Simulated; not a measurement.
# Tb2O4, PBEsol: a self-consistent calculation at fixed positions

Program: an electronic-structure code (development build), plane waves with its own PAW datasets. The cell is a known structure type with other elements put in, at an estimated volume. It was generated, and needn't be a real material.

## Input

Lengths are in Å, energies in eV and positions fractional. Keys for the starting density, mixing and convergence are left out.

```yaml
crystal:
  lattice:
    - [2.58875023, 2.58875023, 0.0]
    - [-2.58875023, 2.58875023, 0.0]
    - [0.0, 0.0, 5.17750045]
  atoms:
    - { symbol: Tb, position: [0.0, 0.0, 0.0], spin: 7.0 }
    - { symbol: Tb, position: [0.5, 0.5, 0.5], spin: -7.0 }
    - { symbol: O, position: [0.5, 0.0, 0.25] }
    - { symbol: O, position: [0.0, 0.5, 0.75] }
    - { symbol: O, position: [0.5, 0.0, 0.75] }
    - { symbol: O, position: [0.0, 0.5, 0.25] }
kpoints:
  mp_grid: { grid: [5, 5, 4], shift: [0.5, 0.5, 0.5] }
magnetization:
  spin_polarized: true
scf:
  occupations: { method: fermi_dirac }
hamiltonian:
  pseudopotentials: { kind: paw }
  xc: pbesol
basis:
  ecutwfc: 420
```

## Result

- Free energy: -21926.5323 eV per cell, -3654.4220 eV per atom (its zero depends on the PAW datasets)
- Energy extrapolated to zero smearing: -21926.5116 eV per cell
- Valence electrons: 62
- k-points at the start of the run: 12
- Spin: collinear
- Total spin moment of the cell: about 0.0 μB

Electrons near each atom are the smooth valence density's integral over a sphere (radii in Å: Tb 1.40, O 0.95). The spheres may overlap, only waves up to 11 Å⁻¹ are summed, and the values aren't ionic charges. The spin moments are the program's own, from other spheres that don't overlap.

| Atom | Electrons | Spin moment, μB |
|---|---|---|
| Tb 1 | 17.04 | 6.23 |
| Tb 2 | 17.04 | -6.23 |
| O 3 | 5.71 | 0.00 |
| O 4 | 5.71 | 0.00 |
| O 5 | 5.71 | 0.00 |
| O 6 | 5.71 | 0.00 |

Long-wave Fourier components of the smooth valence density, as its integral over the cell times exp(-iG·r), in electrons:

| h k l | d, Å | Re | Im |
|---|---|---|---|
| 0 1 1 | 2.989 | 22.8 | 0.00 |
| 0 1 -1 | 2.989 | 22.8 | 0.00 |
| 1 0 1 | 2.989 | 22.8 | 0.00 |
| 1 0 -1 | 2.989 | 22.8 | 0.00 |
| 1 1 0 | 2.589 | 3.93 | 0.00 |
| 1 -1 0 | 2.589 | 3.93 | 0.00 |
| 0 0 2 | 2.589 | 3.92 | 0.00 |
| 0 2 0 | 1.831 | 23.7 | 0.00 |
| 2 0 0 | 1.831 | 23.7 | 0.00 |
| 1 1 2 | 1.831 | 23.7 | 0.00 |
| 1 1 -2 | 1.831 | 23.7 | 0.00 |
| 1 -1 2 | 1.831 | 23.7 | 0.00 |
| 1 -1 -2 | 1.831 | 23.7 | 0.00 |
| 1 2 1 | 1.561 | 9.79 | 0.00 |

This state isn't known to be the ground state. An open f shell has many self-consistent states, and a run often ends in a higher one.
